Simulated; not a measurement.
# In4Au4Ca4, PBE: a self-consistent calculation at fixed positions

Program: an electronic-structure code (development build), plane waves with its own PAW datasets. The cell is a crystal's, with a point defect. It was generated, and needn't be a real material.

## Input

Lengths are in Å, energies in eV and positions fractional. Keys for the starting density, mixing and convergence are left out.

```yaml
crystal:
  lattice:
    - [7.284716, 0.010616, -0.010814]
    - [0.006606, 4.531143, 0.017607]
    - [-0.012296, 0.03217, 8.403724]
  atoms:
    - { symbol: In, position: [0.166282, 0.239989, 0.051519] }
    - { symbol: In, position: [0.335767, 0.753908, 0.557597] }
    - { symbol: Au, position: [0.623889, 0.247467, 0.40218] }
    - { symbol: In, position: [0.878534, 0.770468, 0.913235] }
    - { symbol: Ca, position: [0.008838, 0.245936, 0.678715] }
    - { symbol: Ca, position: [0.460147, 0.72177, 0.184885] }
    - { symbol: Ca, position: [0.484112, 0.236885, 0.812427] }
    - { symbol: Ca, position: [0.981675, 0.757435, 0.321973] }
    - { symbol: Au, position: [0.279482, 0.230223, 0.39196] }
    - { symbol: In, position: [0.242264, 0.761583, 0.879553] }
    - { symbol: Au, position: [0.737585, 0.248041, 0.131624] }
    - { symbol: Au, position: [0.706939, 0.696584, 0.596182] }
kpoints:
  mp_grid: { grid: [3, 4, 2], shift: [0.0, 0.0, 0.5] }
magnetization:
  spin_polarized: false
scf:
  occupations: { method: fermi_dirac }
  lower_state_search: "off"
hamiltonian:
  pseudopotentials: { kind: paw }
  xc: pbe
basis:
  ecutwfc: 420
```

## Result

- Free energy: -82260.5686 eV per cell, -6855.0474 eV per atom (its zero depends on the PAW datasets)
- Energy extrapolated to zero smearing: -82260.4891 eV per cell
- Valence electrons: 168
- k-points at the start of the run: 12
- Spin: not polarised

Electrons near each atom are the smooth valence density's integral over a sphere (radii in Å: In 1.40, Au 1.40, Ca 1.40). The spheres may overlap, only waves up to 11 Å⁻¹ are summed, and the values aren't ionic charges.

| Atom | Electrons |
|---|---|
| In 1 | 11.61 |
| In 2 | 11.68 |
| Au 3 | 18.07 |
| In 4 | 11.53 |
| Ca 5 | 8.48 |
| Ca 6 | 8.51 |
| Ca 7 | 8.51 |
| Ca 8 | 8.41 |
| Au 9 | 18.04 |
| In 10 | 11.86 |
| Au 11 | 17.94 |
| Au 12 | 17.88 |

Long-wave Fourier components of the smooth valence density, as the integral over the cell of the density times exp(-iG·r), in electrons:

| h k l | d, Å | Re | Im |
|---|---|---|---|
| 0 0 1 | 8.403 | -12.7 | -9.46 |
| 1 0 0 | 7.285 | -12.5 | 3.05 |
| 1 0 -1 | 5.513 | 15.2 | -9.38 |
| 1 0 1 | 5.496 | 22.3 | 5.85 |
| 0 1 0 | 4.531 | 0.00 | -11.4 |
| 0 0 2 | 4.202 | 13.2 | 5.65 |
| 0 1 1 | 4.001 | -24.3 | -2.47 |
| 0 1 -1 | 3.975 | 31.9 | 0.68 |
| 1 1 0 | 3.853 | 2.87 | 1.85 |
| 1 -1 0 | 3.842 | 2.85 | -14.1 |
| 1 0 -2 | 3.644 | -23.1 | -3.60 |
| 2 0 0 | 3.642 | -29.8 | -4.56 |
| 1 0 2 | 3.635 | 21.1 | -4.91 |
| 1 1 1 | 3.509 | 18.1 | -3.84 |

This state isn't known to be the ground state.
